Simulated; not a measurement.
# O8P2H4Rb2, r2SCAN: a self-consistent calculation at fixed positions

Program: an electronic-structure code (development build), plane waves with its own PAW datasets. The cell is disordered. It was generated, and needn't be a real material.

## Input

Lengths are in Å, energies in eV and positions fractional. Keys for the starting density, mixing and convergence are left out.

```yaml
crystal:
  lattice:
    - [6.392112, 0.378578, 1.407749]
    - [0.640458, 5.258948, -0.075489]
    - [0.189508, 0.522729, 6.374222]
  atoms:
    - { symbol: O, position: [0.578286, 0.99529, 0.290194] }
    - { symbol: O, position: [0.711426, 0.320077, 0.945995] }
    - { symbol: O, position: [0.344427, 0.030092, 0.529366] }
    - { symbol: O, position: [0.538545, 0.127393, 0.768967] }
    - { symbol: P, position: [0.379761, 0.515168, 0.824997] }
    - { symbol: P, position: [0.67848, 0.692311, 0.613092] }
    - { symbol: H, position: [0.939455, 0.390045, 0.80121] }
    - { symbol: H, position: [0.054356, 0.17207, 0.991694] }
    - { symbol: H, position: [0.772837, 0.999836, 0.074935] }
    - { symbol: H, position: [0.983235, 0.653459, 0.558268] }
    - { symbol: Rb, position: [0.926035, 0.147756, 0.425846] }
    - { symbol: Rb, position: [0.38837, 0.539932, 0.320736] }
    - { symbol: O, position: [0.584253, 0.859219, 0.964183] }
    - { symbol: O, position: [0.132275, 0.992047, 0.781711] }
    - { symbol: O, position: [0.926999, 0.778471, 0.797626] }
    - { symbol: O, position: [0.088611, 0.457691, 0.043729] }
kpoints:
  mp_grid: { grid: [3, 4, 3], shift: [0.5, 0.0, 0.0] }
magnetization:
  spin_polarized: false
scf:
  occupations: { method: fermi_dirac }
  lower_state_search: "off"
hamiltonian:
  pseudopotentials: { kind: paw }
  xc: r2scan
basis:
  ecutwfc: 500
```

## Result

- Free energy: -12654.2960 eV per cell, -790.8935 eV per atom (its zero depends on the PAW datasets)
- Energy extrapolated to zero smearing: -12654.1623 eV per cell
- Valence electrons: 80
- k-points at the start of the run: 19
- Spin: not polarised

Electrons near each atom are the smooth valence density's integral over a sphere (radii in Å: O 0.95, P 1.39, H 0.66, Rb 1.40). The spheres may overlap, only waves up to 11 Å⁻¹ are summed, and the values aren't ionic charges.

| Atom | Electrons |
|---|---|
| O 1 | 5.35 |
| O 2 | 5.32 |
| O 3 | 5.30 |
| O 4 | 5.30 |
| P 5 | 3.98 |
| P 6 | 4.00 |
| H 7 | 0.39 |
| H 8 | 0.43 |
| H 9 | 0.38 |
| H 10 | 0.52 |
| Rb 11 | 7.51 |
| Rb 12 | 7.50 |
| O 13 | 5.25 |
| O 14 | 5.30 |
| O 15 | 5.30 |
| O 16 | 5.40 |

Long-wave Fourier components of the smooth valence density, as the integral over the cell of the density times exp(-iG·r), in electrons:

| h k l | d, Å | Re | Im |
|---|---|---|---|
| 1 0 0 | 6.270 | -7.12 | 3.36 |
| 0 0 1 | 6.197 | 3.07 | 10.3 |
| 0 1 0 | 5.217 | 9.82 | -2.05 |
| 1 0 1 | 5.054 | -0.23 | 9.19 |
| 1 1 0 | 4.369 | -3.16 | 2.57 |
| 0 1 1 | 4.050 | -11.5 | 6.78 |
| 1 0 -1 | 3.959 | 3.33 | 1.01 |
| 1 1 1 | 3.944 | -3.70 | 4.29 |
| 0 1 -1 | 3.935 | -5.11 | -5.61 |
| 1 -1 0 | 3.728 | -4.82 | 5.06 |
| 1 -1 1 | 3.381 | 12.1 | 6.32 |
| 1 1 -1 | 3.287 | -3.44 | 4.97 |
| 2 0 0 | 3.135 | 10.5 | -3.87 |
| 2 0 1 | 3.114 | 3.75 | -15.9 |

This state isn't known to be the ground state.
